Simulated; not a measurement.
# Fe2, PBE: a self-consistent calculation at fixed positions

Program: an electronic-structure code (development build), plane waves with its own PAW datasets. The cell is a known structure type with other elements put in, at an estimated volume. It was generated, and needn't be a real material.

## Input

Lengths are in Å, energies in eV and positions fractional. Keys for the starting density, mixing and convergence are left out.

```yaml
crystal:
  lattice:
    - [-1.460377, 1.460377, 1.460377]
    - [2.920754, -2.920754, 2.920754]
    - [1.460377, 1.460377, -1.460377]
  atoms:
    - { symbol: Fe, position: [0.0, 0.0, 0.0], spin: 2.27, spin_axis: [-0.11249, -0.61039, 0.78407] }
    - { symbol: Fe, position: [0.0, 0.5, 0.0], spin: 2.27, spin_axis: [0.67618, 0.02788, 0.7362] }
kpoints:
  mp_grid: { grid: [8, 4, 8], shift: [0.0, 0.0, 0.0] }
magnetization:
  noncollinear: true
  spin_orbit: false
scf:
  occupations: { method: fermi_dirac, width: 0.0326 }
hamiltonian:
  pseudopotentials: { kind: paw }
  xc: pbe
basis:
  ecutwfc: 420
```

## Result

The moments were held by a constraint that the input above leaves out: spin_locking {"lock_directions": true}.

- Free energy: -8960.7701 eV per cell, -4480.3850 eV per atom (its zero depends on the PAW datasets)
- Energy extrapolated to zero smearing: -8960.7658 eV per cell
- Valence electrons: 32
- k-points at the start of the run: 55
- Spin: spinor wavefunctions
- Total spin moment of the cell: about (1.4, -1.4, 3.7) μB

Electrons near each atom are the smooth valence density's integral over a sphere (radii in Å: Fe 1.40). The spheres may overlap, only waves up to 11 Å⁻¹ are summed, and the values aren't ionic charges. The spin moments are the program's own, under a smooth weight round each atom that overlaps its neighbours', so an atom can show some of a neighbour's spin and they needn't add up to the total.

| Atom | Electrons | Spin moment (x, y, z), μB |
|---|---|---|
| Fe 1 | 15.80 | -0.26, -1.45, 1.87 |
| Fe 2 | 15.80 | 1.61, 0.06, 1.76 |

Long-wave Fourier components of the smooth valence density, as its integral over the cell times exp(-iG·r), in electrons:

| h k l | d, Å | Re | Im |
|---|---|---|---|
| 0 0 1 | 2.065 | 17.2 | 0.00 |
| 0 2 0 | 2.065 | 17.3 | 0.00 |
| 0 2 -1 | 2.065 | 17.2 | 0.00 |
| 1 0 0 | 2.065 | 17.2 | 0.00 |
| 1 0 -1 | 2.065 | 17.2 | 0.00 |
| 1 -2 0 | 2.065 | 17.2 | 0.00 |
| 1 2 -1 | 1.460 | 11.4 | 0.00 |
| 1 -2 1 | 1.460 | 11.4 | 0.00 |
| 1 -2 -1 | 1.460 | 11.4 | 0.00 |
| 0 2 1 | 1.192 | 7.88 | 0.00 |
| 0 2 -2 | 1.192 | 7.86 | 0.00 |
| 0 4 -1 | 1.192 | 7.88 | 0.00 |
| 1 0 1 | 1.192 | 7.86 | 0.00 |
| 1 0 -2 | 1.192 | 7.84 | 0.00 |
